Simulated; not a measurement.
# CuDy, r2SCAN: a self-consistent calculation at fixed positions

Program: an electronic-structure code (development build), plane waves with its own PAW datasets. The cell is a slab in vacuum. It was generated, and needn't be a real material.

## Input

Lengths are in Å, energies in eV and positions fractional. Keys for the starting density, mixing and convergence are left out.

```yaml
crystal:
  lattice:
    - [3.475041, 0.0, 0.0]
    - [0.173546, -4.831655, 0.0]
    - [0.0, 0.0, 17.31262631]
  atoms:
    - { symbol: Cu, position: [0.495843, 0.760046, 0.50902885] }
    - { symbol: Dy, position: [0.056266, 0.24193, 0.49097115] }
kpoints:
  mp_grid: { grid: [5, 4, 1], shift: [0.0, 0.5, 0.0] }
magnetization:
  spin_polarized: false
scf:
  occupations: { method: fermi_dirac }
hamiltonian:
  pseudopotentials: { kind: paw }
  xc: r2scan
efield:
  axis: 3
  dipole_correction: true
basis:
  ecutwfc: 500
```

## Result

- Free energy: -17242.5935 eV per cell, -8621.2967 eV per atom (its zero depends on the PAW datasets)
- Energy extrapolated to zero smearing: -17242.3956 eV per cell
- Valence electrons: 39
- k-points at the start of the run: 10
- Spin: not polarised

Electrons near each atom are the smooth valence density's integral over a sphere (radii in Å: Cu 1.40, Dy 1.40). The spheres may overlap, only waves up to 11 Å⁻¹ are summed, and the values aren't ionic charges.

| Atom | Electrons |
|---|---|
| Cu 1 | 18.29 |
| Dy 2 | 17.82 |

Long-wave Fourier components of the smooth valence density, as its integral over the cell times exp(-iG·r), in electrons:

| h k l | d, Å | Re | Im |
|---|---|---|---|
| 0 0 1 | 17.313 | -38.4 | -0.03 |
| 0 0 2 | 8.656 | 36.7 | 0.01 |
| 0 0 3 | 5.771 | -34.3 | 0.06 |
| 0 1 0 | 4.832 | 1.90 | 1.11 |
| 0 1 1 | 4.654 | -3.72 | -1.11 |
| 0 1 -1 | 4.654 | -0.05 | -1.16 |
| 0 0 4 | 4.328 | 31.5 | -0.18 |
| 0 1 2 | 4.219 | 5.39 | 1.16 |
| 0 1 -2 | 4.219 | -1.74 | 1.25 |
| 0 1 3 | 3.705 | -6.82 | -1.27 |
| 0 1 -3 | 3.705 | 3.37 | -1.39 |
| 1 0 0 | 3.473 | -2.68 | -5.16 |
| 0 0 5 | 3.462 | -28.5 | 0.34 |
| 1 0 1 | 3.405 | 2.44 | 3.53 |

This state isn't known to be the ground state.
